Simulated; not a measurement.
# ZnCe, r2SCAN0: a self-consistent calculation at fixed positions

Program: an electronic-structure code (development build), plane waves with its own PAW datasets. The cell matches entry 1524573 of the Crystallography Open Database, at 1.002 times its volume per atom.

## Input

Lengths are in Å, energies in eV and positions fractional. Keys for the starting density, mixing and convergence are left out.

```yaml
crystal:
  lattice:
    - [3.699666, 0.0, 0.0]
    - [0.0, 3.699666, 0.0]
    - [0.0, 0.0, 3.699666]
  atoms:
    - { symbol: Zn, position: [0.5, 0.5, 0.5] }
    - { symbol: Ce, position: [0.0, 0.0, 0.0] }
kpoints:
  mp_grid: { grid: [3, 3, 3], shift: [0, 0, 0] }
magnetization:
  spin_polarized: false
scf:
  occupations: { method: fermi_dirac, width: 0.1196 }
hamiltonian:
  pseudopotentials: { kind: paw }
  xc: r2scan0
basis:
  ecutwfc: 500
```

## Result

The hybrid ran on the mesh above. Its free energy and density were then corrected to a 5×5×5 mesh, by adding the change that an r2SCAN run showed between the two meshes.

- Free energy: -9912.4429 eV per cell, -4956.2215 eV per atom (its zero depends on the PAW datasets)
- Valence electrons: 24
- Spin: not polarised

Electrons near each atom are the smooth valence density's integral over a sphere (radii in Å: Zn 1.40, Ce 1.40). The spheres may overlap, only waves up to 11 Å⁻¹ are summed, and the values aren't ionic charges.

| Atom | Electrons |
|---|---|
| Zn 1 | 11.20 |
| Ce 2 | 9.19 |

Long-wave Fourier components of the smooth valence density, as its integral over the cell times exp(-iG·r), in electrons:

| h k l | d, Å | Re | Im |
|---|---|---|---|
| 0 0 1 | 3.700 | -3.39 | 0.00 |
| 0 1 0 | 3.700 | -3.35 | 0.00 |
| 1 0 0 | 3.700 | -3.39 | 0.00 |
| 0 1 1 | 2.616 | 11.1 | 0.00 |
| 0 1 -1 | 2.616 | 11.1 | 0.00 |
| 1 0 1 | 2.616 | 11.1 | 0.00 |
| 1 0 -1 | 2.616 | 11.1 | 0.00 |
| 1 1 0 | 2.616 | 11.1 | 0.00 |
| 1 -1 0 | 2.616 | 11.1 | 0.00 |
| 1 1 1 | 2.136 | -4.75 | 0.00 |
| 1 1 -1 | 2.136 | -4.75 | 0.00 |
| 1 -1 1 | 2.136 | -4.75 | 0.00 |
| 1 -1 -1 | 2.136 | -4.75 | 0.00 |
| 0 0 2 | 1.850 | 7.03 | 0.00 |

This state isn't known to be the ground state.
